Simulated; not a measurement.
# AgMgAs, r2SCAN: a self-consistent calculation at fixed positions

Program: an electronic-structure code (development build), plane waves with its own PAW datasets. The cell is strained, with displaced atoms. It was generated, and needn't be a real material.

## Input

Lengths are in Å, energies in eV and positions fractional. Keys for the starting density, mixing and convergence are left out.

```yaml
crystal:
  lattice:
    - [0.067189, 3.080607, 3.112951]
    - [3.070414, 0.057746, 3.122394]
    - [3.152438, 3.172074, -0.024279]
  atoms:
    - { symbol: Ag, position: [0.222482, 0.247089, 0.215799] }
    - { symbol: Mg, position: [0.952121, 0.038566, 0.984126] }
    - { symbol: As, position: [0.491981, 0.450027, 0.537572] }
kpoints:
  mp_grid: { grid: [5, 5, 5], shift: [0.0, 0.0, 0.0] }
magnetization:
  spin_polarized: false
scf:
  occupations: { method: fermi_dirac }
  lower_state_search: "off"
hamiltonian:
  pseudopotentials: { kind: paw }
  xc: r2scan
basis:
  ecutwfc: 500
```

## Result

- Free energy: -14395.4433 eV per cell, -4798.4811 eV per atom (its zero depends on the PAW datasets)
- Energy extrapolated to zero smearing: -14395.4370 eV per cell
- Valence electrons: 44
- k-points at the start of the run: 63
- Spin: not polarised

Electrons near each atom are the smooth valence density's integral over a sphere (radii in Å: Ag 1.40, Mg 1.40, As 1.40). The spheres may overlap, only waves up to 11 Å⁻¹ are summed, and the values aren't ionic charges.

| Atom | Electrons |
|---|---|
| Ag 1 | 18.32 |
| Mg 2 | 8.92 |
| As 3 | 14.15 |

Long-wave Fourier components of the smooth valence density, as the integral over the cell of the density times exp(-iG·r), in electrons:

| h k l | d, Å | Re | Im |
|---|---|---|---|
| 0 0 1 | 3.658 | -0.40 | -10.5 |
| 1 1 1 | 3.620 | -9.31 | 12.8 |
| 0 1 0 | 3.529 | -3.00 | -19.3 |
| 1 0 0 | 3.515 | -1.53 | -12.1 |
| 1 1 0 | 3.130 | 4.07 | 1.65 |
| 1 0 1 | 3.095 | 4.72 | -3.99 |
| 0 1 1 | 3.075 | 4.75 | -3.22 |
| 1 1 2 | 2.236 | 21.6 | 6.34 |
| 0 1 -1 | 2.212 | 21.7 | 0.14 |
| 1 0 -1 | 2.198 | 22.8 | 3.00 |
| 2 1 1 | 2.189 | 20.8 | 9.19 |
| 1 2 1 | 2.189 | 21.6 | 6.63 |
| 1 -1 0 | 2.131 | 21.3 | 2.55 |
| 1 1 -1 | 1.899 | -0.18 | -11.7 |

This state isn't known to be the ground state.
